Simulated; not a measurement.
# Cs2Se2S2, r2SCAN: a self-consistent calculation at fixed positions

Program: an electronic-structure code (development build), plane waves with its own PAW datasets. The cell is a known structure type with other elements put in, at an estimated volume. It was generated, and needn't be a real material.

## Input

Lengths are in Å, energies in eV and positions fractional. Keys for the starting density, mixing and convergence are left out.

```yaml
crystal:
  lattice:
    - [2.951561, 5.112249, 0.0]
    - [-2.951561, 5.112249, 0.0]
    - [0.0, 0.0, 9.694785]
  atoms:
    - { symbol: Cs, position: [0.0, 0.0, 0.0] }
    - { symbol: Cs, position: [0.0, 0.0, 0.5] }
    - { symbol: Se, position: [0.6667, 0.6666, 0.25] }
    - { symbol: Se, position: [0.3334, 0.3333, 0.75] }
    - { symbol: S, position: [0.3333, 0.3334, 0.25] }
    - { symbol: S, position: [0.6666, 0.6667, 0.75] }
kpoints:
  mp_grid: { grid: [4, 4, 2], shift: [0.0, 0.0, 0.0] }
magnetization:
  spin_polarized: false
scf:
  occupations: { method: fermi_dirac }
  lower_state_search: "off"
hamiltonian:
  pseudopotentials: { kind: paw }
  xc: r2scan
basis:
  ecutwfc: 500
```

## Result

- Free energy: -24138.8035 eV per cell, -4023.1339 eV per atom (its zero depends on the PAW datasets)
- Energy extrapolated to zero smearing: -24138.6458 eV per cell
- Valence electrons: 62
- k-points at the start of the run: 14
- Spin: not polarised

Electrons near each atom are the smooth valence density's integral over a sphere (radii in Å: Cs 1.40, Se 1.40, S 1.32). The spheres may overlap, only waves up to 11 Å⁻¹ are summed, and the values aren't ionic charges.

| Atom | Electrons |
|---|---|
| Cs 1 | 6.66 |
| Cs 2 | 6.66 |
| Se 3 | 14.56 |
| Se 4 | 14.56 |
| S 5 | 4.82 |
| S 6 | 4.82 |

Long-wave Fourier components of the smooth valence density, as its integral over the cell times exp(-iG·r), in electrons:

| h k l | d, Å | Re | Im |
|---|---|---|---|
| 0 1 0 | 5.112 | -6.87 | 0.00 |
| 1 0 0 | 5.112 | -6.87 | 0.00 |
| 1 1 0 | 5.112 | -6.86 | 0.00 |
| 0 0 2 | 4.847 | -24.4 | 0.00 |
| 0 1 1 | 4.522 | 15.7 | 0.01 |
| 0 1 -1 | 4.522 | -15.7 | -0.01 |
| 1 0 1 | 4.522 | 15.7 | -0.01 |
| 1 0 -1 | 4.522 | -15.7 | 0.01 |
| 1 1 1 | 4.522 | -15.7 | 0.00 |
| 1 1 -1 | 4.522 | 15.7 | 0.00 |
| 0 1 2 | 3.518 | 22.9 | 0.00 |
| 0 1 -2 | 3.518 | 22.9 | 0.00 |
| 1 0 2 | 3.518 | 22.9 | 0.00 |
| 1 0 -2 | 3.518 | 22.9 | 0.00 |

This state isn't known to be the ground state.
